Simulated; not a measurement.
# LaPb3, HSE06: a self-consistent calculation at fixed positions

Program: an electronic-structure code (development build), plane waves with its own PAW datasets. The cell is strained, with displaced atoms. It was generated, and needn't be a real material.

## Input

Lengths are in Å, energies in eV and positions fractional. Keys for the starting density, mixing and convergence are left out.

```yaml
crystal:
  lattice:
    - [4.898693, 0.012201, 0.008268]
    - [0.012201, 4.90048, -0.003453]
    - [0.008268, -0.003453, 4.897384]
  atoms:
    - { symbol: La, position: [0.998472, 0.953959, 0.017818] }
    - { symbol: Pb, position: [0.037054, 0.463096, 0.481097] }
    - { symbol: Pb, position: [0.509258, 0.936725, 0.499578] }
    - { symbol: Pb, position: [0.509948, 0.557197, 0.00642] }
kpoints:
  mp_grid: { grid: [2, 2, 2], shift: [0, 0, 0] }
magnetization:
  spin_polarized: false
scf:
  occupations: { method: fermi_dirac }
hamiltonian:
  pseudopotentials: { kind: paw }
  xc: hse06
basis:
  ecutwfc: 420
```

## Result

The hybrid ran on the mesh above. Its free energy and density were then corrected to a 4×4×4 mesh, by adding the change that a PBE run showed between the two meshes.

- Free energy: -41985.9832 eV per cell, -10496.4958 eV per atom (its zero depends on the PAW datasets)
- Valence electrons: 53
- k-points at the start of the run: 8
- Spin: not polarised

Electrons near each atom are the smooth valence density's integral over a sphere (radii in Å: La 1.40, Pb 1.40). The spheres may overlap, only waves up to 11 Å⁻¹ are summed, and the values aren't ionic charges.

| Atom | Electrons |
|---|---|
| La 1 | 8.20 |
| Pb 2 | 12.05 |
| Pb 3 | 12.10 |
| Pb 4 | 12.14 |

Long-wave Fourier components of the smooth valence density, as its integral over the cell times exp(-iG·r), in electrons:

| h k l | d, Å | Re | Im |
|---|---|---|---|
| 0 1 0 | 4.900 | -3.80 | 7.56 |
| 1 0 0 | 4.899 | -3.87 | -1.11 |
| 0 0 1 | 4.897 | -3.59 | -2.55 |
| 1 1 0 | 3.473 | -4.23 | -4.90 |
| 1 0 1 | 3.469 | -3.67 | 0.87 |
| 0 1 -1 | 3.466 | -3.17 | 2.32 |
| 0 1 1 | 3.462 | -3.03 | 3.83 |
| 1 0 -1 | 3.458 | -3.26 | 3.23 |
| 1 -1 0 | 3.456 | -2.51 | 8.73 |
| 1 1 1 | 2.835 | 23.3 | 0.71 |
| 1 1 -1 | 2.831 | 23.3 | 0.27 |
| 1 -1 1 | 2.828 | 22.9 | -5.01 |
| 1 -1 -1 | 2.819 | 22.1 | -5.20 |
| 0 2 0 | 2.450 | 15.9 | 4.39 |

This state isn't known to be the ground state.
